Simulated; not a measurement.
# CH2Br2, r2SCAN: a self-consistent calculation at fixed positions

Program: an electronic-structure code (development build), plane waves with its own PAW datasets. The system is an isolated atom, molecule or cluster in a periodic box.

## Input

Lengths are in Å, energies in eV and positions fractional. Keys for the starting density, mixing and convergence are left out.

```yaml
crystal:
  lattice:
    - [13.212513, 0.0, 0.0]
    - [0.0, 14.548618, 0.0]
    - [0.0, 0.0, 13.710109]
  atoms:
    - { symbol: C, position: [0.510070659, 0.487360032, 0.521084003] }
    - { symbol: H, position: [0.435792831, 0.453923282, 0.547782497] }
    - { symbol: Br, position: [0.563318695, 0.395770816, 0.419976125] }
    - { symbol: H, position: [0.564207169, 0.485475928, 0.580023875] }
    - { symbol: Br, position: [0.48535724, 0.604229184, 0.459773781] }
kpoints:
  mp_grid: { grid: [1, 1, 1], shift: [0.0, 0.0, 0.0] }
magnetization:
  spin_polarized: false
scf:
  occupations: { method: cold, width: 0.0107 }
  lower_state_search: "off"
hamiltonian:
  pseudopotentials: { kind: paw }
  xc: r2scan
basis:
  ecutwfc: 500
```

## Result

- Free energy: -5869.2428 eV per cell, -1173.8486 eV per atom (its zero depends on the PAW datasets)
- Energy extrapolated to zero smearing: -5869.2428 eV per cell
- Valence electrons: 20
- k-points at the start of the run: 1
- Spin: not polarised

Electrons near each atom are the smooth valence density's integral over a sphere (radii in Å: C 1.06, H 0.66, Br 1.40). The spheres may overlap, only waves up to 11 Å⁻¹ are summed, and the values aren't ionic charges.

| Atom | Electrons |
|---|---|
| C 1 | 4.09 |
| H 2 | 0.80 |
| Br 3 | 6.09 |
| H 4 | 0.89 |
| Br 5 | 6.18 |

Long-wave Fourier components of the smooth valence density, as its integral over the cell times exp(-iG·r), in electrons:

| h k l | d, Å | Re | Im |
|---|---|---|---|
| 0 1 0 | 14.549 | -16.5 | -0.68 |
| 0 0 1 | 13.710 | -18.0 | -3.76 |
| 1 0 0 | 13.213 | -18.5 | 2.25 |
| 0 1 1 | 9.978 | 14.1 | 2.94 |
| 0 1 -1 | 9.978 | 15.6 | -2.38 |
| 1 1 0 | 9.781 | 17.1 | -1.43 |
| 1 -1 0 | 9.781 | 13.4 | -2.13 |
| 1 0 1 | 9.514 | 17.6 | 1.50 |
| 1 0 -1 | 9.514 | 15.7 | -5.21 |
| 1 1 1 | 7.962 | -15.4 | -1.68 |
| 1 1 -1 | 7.962 | -15.2 | 4.58 |
| 1 -1 1 | 7.962 | -13.5 | -0.11 |
| 1 -1 -1 | 7.962 | -10.8 | 3.07 |
| 0 2 0 | 7.274 | 8.25 | 1.19 |

This state isn't known to be the ground state.
